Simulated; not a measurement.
# In4S4, LDA: a self-consistent calculation at fixed positions

Program: an electronic-structure code (development build), plane waves with its own PAW datasets. The cell is strained, with displaced atoms. It was generated, and needn't be a real material.

## Input

Lengths are in Å, energies in eV and positions fractional. Keys for the starting density, mixing and convergence are left out.

```yaml
crystal:
  lattice:
    - [4.509069, 0.002972, -0.052616]
    - [0.00712, 10.67898, -0.470013]
    - [-0.04667, -0.174013, 3.997676]
  atoms:
    - { symbol: In, position: [0.126682, 0.125506, 0.26574] }
    - { symbol: In, position: [0.878233, 0.887567, 0.757097] }
    - { symbol: In, position: [0.638586, 0.376223, 0.749608] }
    - { symbol: In, position: [0.373973, 0.625588, 0.260471] }
    - { symbol: S, position: [0.500815, 0.857562, 0.25695] }
    - { symbol: S, position: [0.500653, 0.141378, 0.76796] }
    - { symbol: S, position: [0.990054, 0.654864, 0.747878] }
    - { symbol: S, position: [0.001084, 0.350084, 0.240674] }
kpoints:
  mp_grid: { grid: [4, 2, 5], shift: [0.5, 0.0, 0.0] }
magnetization:
  spin_polarized: false
scf:
  occupations: { method: fermi_dirac, width: 0.0153 }
  lower_state_search: "off"
hamiltonian:
  pseudopotentials: { kind: paw }
  xc: lda
basis:
  ecutwfc: 420
```

## Result

- Free energy: -25309.0219 eV per cell, -3163.6277 eV per atom (its zero depends on the PAW datasets)
- Energy extrapolated to zero smearing: -25309.0205 eV per cell
- Valence electrons: 76
- k-points at the start of the run: 20
- Spin: not polarised

Electrons near each atom are the smooth valence density's integral over a sphere (radii in Å: In 1.40, S 1.32). The spheres may overlap, only waves up to 11 Å⁻¹ are summed, and the values aren't ionic charges.

| Atom | Electrons |
|---|---|
| In 1 | 11.42 |
| In 2 | 11.38 |
| In 3 | 11.38 |
| In 4 | 11.35 |
| S 5 | 5.23 |
| S 6 | 5.23 |
| S 7 | 5.22 |
| S 8 | 5.27 |

Long-wave Fourier components of the smooth valence density, as its integral over the cell times exp(-iG·r), in electrons:

| h k l | d, Å | Re | Im |
|---|---|---|---|
| 0 1 0 | 10.648 | 1.19 | -0.50 |
| 0 2 0 | 5.324 | -3.34 | -0.05 |
| 1 0 0 | 4.508 | 0.70 | 0.57 |
| 1 -1 0 | 4.152 | 8.88 | 0.36 |
| 1 1 0 | 4.151 | 10.0 | -0.94 |
| 0 0 1 | 3.985 | -0.64 | 0.04 |
| 0 1 -1 | 3.844 | -0.01 | -0.71 |
| 0 1 1 | 3.630 | 0.37 | 0.35 |
| 0 3 0 | 3.550 | 1.93 | 0.74 |
| 1 -2 0 | 3.441 | 23.9 | 0.35 |
| 1 2 0 | 3.440 | -23.8 | 1.66 |
| 0 2 -1 | 3.333 | 20.7 | 0.03 |
| 0 2 1 | 3.065 | -20.0 | 2.65 |
| 1 0 -1 | 3.021 | 21.9 | 0.50 |

This state isn't known to be the ground state.
